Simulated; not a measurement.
# CrSe2Li, a composed functional: a self-consistent calculation at fixed positions

Program: an electronic-structure code (development build), plane waves with its own PAW datasets. The cell is a known structure type with other elements put in, then strained and with its atoms displaced. It was generated, and needn't be a real material.

## Input

Lengths are in Å, energies in eV and positions fractional. Keys for the starting density, mixing and convergence are left out.

```yaml
crystal:
  lattice:
    - [1.814071, 3.071479, -0.055314]
    - [-1.731137, 3.023597, 0.001375]
    - [-0.098747, -0.054247, 6.221623]
  atoms:
    - { symbol: Cr, position: [0.979439, 0.021437, 0.007576] }
    - { symbol: Se, position: [0.292636, 0.360371, 0.221284] }
    - { symbol: Se, position: [0.642704, 0.677358, 0.780722] }
    - { symbol: Li, position: [0.987122, 0.984744, 0.47602] }
kpoints:
  mp_grid: { grid: [6, 6, 3], shift: [0.0, 0.5, 0.0] }
magnetization:
  spin_polarized: false
scf:
  occupations: { method: fermi_dirac }
  lower_state_search: "off"
hamiltonian:
  pseudopotentials: { kind: paw }
  xc: { exchange: r2scan, correlation: pbe }
basis:
  ecutwfc: 500
```

## Result

- Free energy: -14545.2044 eV per cell, -3636.3011 eV per atom (its zero depends on the PAW datasets)
- Energy extrapolated to zero smearing: -14545.1142 eV per cell
- Valence electrons: 49
- k-points at the start of the run: 54
- Spin: not polarised

Electrons near each atom are the smooth valence density's integral over a sphere (radii in Å: Cr 1.40, Se 1.40, Li 1.40). The spheres may overlap, only waves up to 11 Å⁻¹ are summed, and the values aren't ionic charges.

| Atom | Electrons |
|---|---|
| Cr 1 | 13.58 |
| Se 2 | 15.35 |
| Se 3 | 15.24 |
| Li 4 | 2.77 |

Long-wave Fourier components of the smooth valence density, as its integral over the cell times exp(-iG·r), in electrons:

| h k l | d, Å | Re | Im |
|---|---|---|---|
| 0 0 1 | 6.219 | 15.4 | -1.00 |
| 0 0 2 | 3.109 | -9.55 | -0.07 |
| 1 0 0 | 3.099 | 1.44 | -0.68 |
| 1 1 0 | 3.046 | 0.28 | -0.65 |
| 0 1 0 | 3.028 | -0.69 | 0.32 |
| 1 0 -1 | 2.814 | 23.3 | 5.16 |
| 1 1 -1 | 2.754 | -12.3 | -1.45 |
| 0 1 1 | 2.742 | -11.9 | 0.33 |
| 1 0 1 | 2.734 | -12.2 | -3.55 |
| 1 1 1 | 2.718 | 22.5 | 0.15 |
| 0 1 -1 | 2.703 | 21.5 | -2.31 |
| 1 0 -2 | 2.236 | 21.3 | 4.05 |
| 1 1 -2 | 2.195 | 11.3 | 0.67 |
| 0 1 2 | 2.190 | 11.8 | -1.48 |

This state isn't known to be the ground state.
